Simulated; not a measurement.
# Y2BaNiP5, PBE: a self-consistent calculation at fixed positions

Program: an electronic-structure code (development build), plane waves with its own PAW datasets. The cell is a known structure type with other elements put in, at an estimated volume. It was generated, and needn't be a real material.

## Input

Lengths are in Å, energies in eV and positions fractional. Keys for the starting density, mixing and convergence are left out.

```yaml
crystal:
  lattice:
    - [0.0, 6.448933, 0.0]
    - [4.208259, 0.0, 0.0]
    - [2.104129, 3.224466, -6.345405]
  atoms:
    - { symbol: "Y", position: [0.7022, 0.2022, 0.5956] }
    - { symbol: "Y", position: [0.2978, 0.7978, 0.4044] }
    - { symbol: Ba, position: [0.0, 0.0, 0.0] }
    - { symbol: Ni, position: [0.5, 0.5, 0.0] }
    - { symbol: P, position: [0.1103, 0.3504, 0.2992] }
    - { symbol: P, position: [0.5905, 0.3504, 0.2992] }
    - { symbol: P, position: [0.8897, 0.6496, 0.7008] }
    - { symbol: P, position: [0.4095, 0.6496, 0.7008] }
    - { symbol: P, position: [0.5, 0.0, 0.0] }
kpoints:
  mp_grid: { grid: [3, 5, 3], shift: [0.0, 0.5, 0.0] }
magnetization:
  spin_polarized: false
scf:
  occupations: { method: fermi_dirac, width: 0.0659 }
  lower_state_search: "off"
hamiltonian:
  pseudopotentials: { kind: paw }
  xc: pbe
basis:
  ecutwfc: 420
```

## Result

- Free energy: -23269.5011 eV per cell, -2585.5001 eV per atom (its zero depends on the PAW datasets)
- Energy extrapolated to zero smearing: -23269.4592 eV per cell
- Valence electrons: 75
- k-points at the start of the run: 16
- Spin: not polarised

Electrons near each atom are the smooth valence density's integral over a sphere (radii in Å: Y 1.40, Ba 1.40, Ni 1.38, P 1.39). The spheres may overlap, only waves up to 11 Å⁻¹ are summed, and the values aren't ionic charges.

| Atom | Electrons |
|---|---|
| Y 1 | 9.33 |
| Y 2 | 9.33 |
| Ba 3 | 7.43 |
| Ni 4 | 18.21 |
| P 5 | 4.59 |
| P 6 | 4.59 |
| P 7 | 4.59 |
| P 8 | 4.59 |
| P 9 | 5.05 |

Long-wave Fourier components of the smooth valence density, as its integral over the cell times exp(-iG·r), in electrons:

| h k l | d, Å | Re | Im |
|---|---|---|---|
| 0 0 1 | 6.345 | 8.48 | 0.00 |
| 1 0 0 | 5.749 | -18.8 | 0.00 |
| 1 0 1 | 5.749 | -18.8 | 0.00 |
| 0 1 0 | 3.994 | -9.71 | 0.00 |
| 0 1 1 | 3.994 | -9.70 | 0.00 |
| 1 0 -1 | 3.537 | -2.04 | 0.00 |
| 1 0 2 | 3.537 | -2.04 | 0.00 |
| 1 1 1 | 3.524 | 4.54 | 0.00 |
| 1 -1 0 | 3.524 | 4.54 | 0.00 |
| 2 0 1 | 3.224 | 23.0 | 0.00 |
| 0 0 2 | 3.173 | 17.1 | 0.00 |
| 1 1 0 | 3.081 | 24.3 | 0.00 |
| 1 1 2 | 3.081 | 24.2 | 0.00 |
| 1 -1 -1 | 3.081 | 24.2 | 0.00 |

This state isn't known to be the ground state.
